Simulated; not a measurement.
# Ga6Y, r2SCANh: a self-consistent calculation at fixed positions

Program: an electronic-structure code (development build), plane waves with its own PAW datasets. The cell is a known structure type with other elements put in, then strained and with its atoms displaced. It was generated, and needn't be a real material.

## Input

Lengths are in Å, energies in eV and positions fractional. Keys for the starting density, mixing and convergence are left out.

```yaml
crystal:
  lattice:
    - [4.169137, 0.069024, -0.093466]
    - [0.069024, 4.361439, -0.172359]
    - [-0.148447, -0.273747, 6.583916]
  atoms:
    - { symbol: Ga, position: [0.987108, 0.546145, 0.330701] }
    - { symbol: Ga, position: [0.464534, 0.003679, 0.273103] }
    - { symbol: Ga, position: [0.019126, 0.486219, 0.706796] }
    - { symbol: Ga, position: [0.506773, 0.956754, 0.685512] }
    - { symbol: "Y", position: [0.929344, 0.998198, 0.007582] }
    - { symbol: Ga, position: [0.985823, 0.987866, 0.483892] }
    - { symbol: Ga, position: [0.544664, 0.517284, 0.977078] }
kpoints:
  mp_grid: { grid: [3, 3, 2], shift: [0, 0, 0] }
magnetization:
  spin_polarized: false
scf:
  occupations: { method: fermi_dirac }
hamiltonian:
  pseudopotentials: { kind: paw }
  xc: r2scanh
basis:
  ecutwfc: 500
```

## Result

The hybrid ran on the mesh above. Its free energy and density were then corrected to a 4×4×3 mesh, by adding the change that an r2SCAN run showed between the two meshes.

- Free energy: -26597.4823 eV per cell, -3799.6403 eV per atom (its zero depends on the PAW datasets)
- Valence electrons: 89
- k-points at the start of the run: 10
- Spin: not polarised

Electrons near each atom are the smooth valence density's integral over a sphere (radii in Å: Ga 1.40, Y 1.40). The spheres may overlap, only waves up to 11 Å⁻¹ are summed, and the values aren't ionic charges.

| Atom | Electrons |
|---|---|
| Ga 1 | 12.39 |
| Ga 2 | 12.30 |
| Ga 3 | 12.22 |
| Ga 4 | 12.22 |
| Y 5 | 9.18 |
| Ga 6 | 12.74 |
| Ga 7 | 12.15 |

Long-wave Fourier components of the smooth valence density, as its integral over the cell times exp(-iG·r), in electrons:

| h k l | d, Å | Re | Im |
|---|---|---|---|
| 0 0 1 | 6.563 | -6.22 | 0.28 |
| 0 1 0 | 4.349 | 7.56 | 6.82 |
| 1 0 0 | 4.165 | 7.00 | 4.71 |
| 0 1 -1 | 3.767 | -11.9 | 3.29 |
| 1 0 -1 | 3.587 | -14.9 | 6.06 |
| 0 1 1 | 3.499 | -10.7 | -6.69 |
| 1 0 1 | 3.450 | -16.5 | 3.23 |
| 0 0 2 | 3.282 | -4.63 | 3.04 |
| 1 1 0 | 3.054 | -13.8 | -1.24 |
| 1 -1 0 | 2.964 | -12.1 | -0.13 |
| 1 1 -1 | 2.866 | 12.9 | -2.30 |
| 0 1 -2 | 2.726 | 3.72 | 6.83 |
| 1 -1 1 | 2.726 | 5.92 | 0.46 |
| 1 1 1 | 2.680 | 16.3 | -2.77 |

This state isn't known to be the ground state.
